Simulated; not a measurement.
# I2Er2O2, PBE +U: a self-consistent calculation at fixed positions

Program: an electronic-structure code (development build), plane waves with its own PAW datasets. The cell is a known structure type with other elements put in, at an estimated volume. It was generated, and needn't be a real material. It carries a charge of +2 e.

## Input

Lengths are in Å, energies in eV and positions fractional. Keys for the starting density, mixing and convergence are left out.

```yaml
crystal:
  lattice:
    - [3.923077, 0.0, 0.0]
    - [0.0, 3.923077, 0.0]
    - [0.0, 0.0, 9.002244]
  atoms:
    - { symbol: I, position: [0.25, 0.25, 0.649] }
    - { symbol: I, position: [0.75, 0.75, 0.351] }
    - { symbol: Er, position: [0.25, 0.25, 0.206], spin: 3.0 }
    - { symbol: Er, position: [0.75, 0.75, 0.794], spin: 3.0 }
    - { symbol: O, position: [0.75, 0.25, 0.0] }
    - { symbol: O, position: [0.25, 0.75, 0.0] }
kpoints:
  mp_grid: { grid: [5, 5, 2], shift: [0.5, 0.5, 0.5] }
magnetization:
  spin_polarized: true
scf:
  occupations: { method: fermi_dirac }
hamiltonian:
  pseudopotentials: { kind: paw }
  xc: pbe
  hubbard:
    sites: [{ species: Er, l: f, u_eff: 7.46 }]
    projectors: all-electron-ortho-atomic
total_charge: 2
basis:
  ecutwfc: 420
```

## Result

- Free energy: -40358.2198 eV per cell, -6726.3700 eV per atom (its zero depends on the PAW datasets)
- Energy extrapolated to zero smearing: -40358.1928 eV per cell
- Valence electrons: 88
- k-points at the start of the run: 25 (the crystal's symmetry wasn't imposed)
- Spin: collinear
- Total spin moment of the cell: about 4.0 μB

Electrons near each atom are the smooth valence density's integral over a sphere (radii in Å: I 1.40, Er 1.40, O 0.95). The spheres may overlap, only waves up to 11 Å⁻¹ are summed, and the values aren't ionic charges. The spin moments are the program's own, from other spheres that don't overlap.

| Atom | Electrons | Spin moment, μB |
|---|---|---|
| I 1 | 15.05 | -0.05 |
| I 2 | 15.05 | -0.05 |
| Er 3 | 19.43 | 3.01 |
| Er 4 | 19.43 | 3.01 |
| O 5 | 5.27 | -0.97 |
| O 6 | 5.27 | -0.97 |

Long-wave Fourier components of the smooth valence density, as the integral over the cell of the density times exp(-iG·r), in electrons:

| h k l | d, Å | Re | Im |
|---|---|---|---|
| 0 0 1 | 9.002 | 4.12 | 0.00 |
| 0 0 2 | 4.501 | -27.0 | 0.00 |
| 0 1 1 | 3.596 | -11.6 | 0.01 |
| 0 1 -1 | 3.596 | 11.6 | -0.01 |
| 1 0 1 | 3.596 | -11.6 | 0.00 |
| 1 0 -1 | 3.596 | 11.6 | 0.00 |
| 0 0 3 | 3.001 | 6.75 | 0.00 |
| 0 1 2 | 2.957 | -33.9 | 0.00 |
| 0 1 -2 | 2.957 | 33.9 | 0.00 |
| 1 0 2 | 2.957 | -33.9 | 0.00 |
| 1 0 -2 | 2.957 | 33.9 | 0.00 |
| 1 1 0 | 2.774 | -37.5 | 0.01 |
| 1 -1 0 | 2.774 | 37.5 | 0.00 |
| 1 1 1 | 2.651 | 11.4 | 0.00 |

This state isn't known to be the ground state. An open f shell has many self-consistent states, and a run often ends in a higher one.
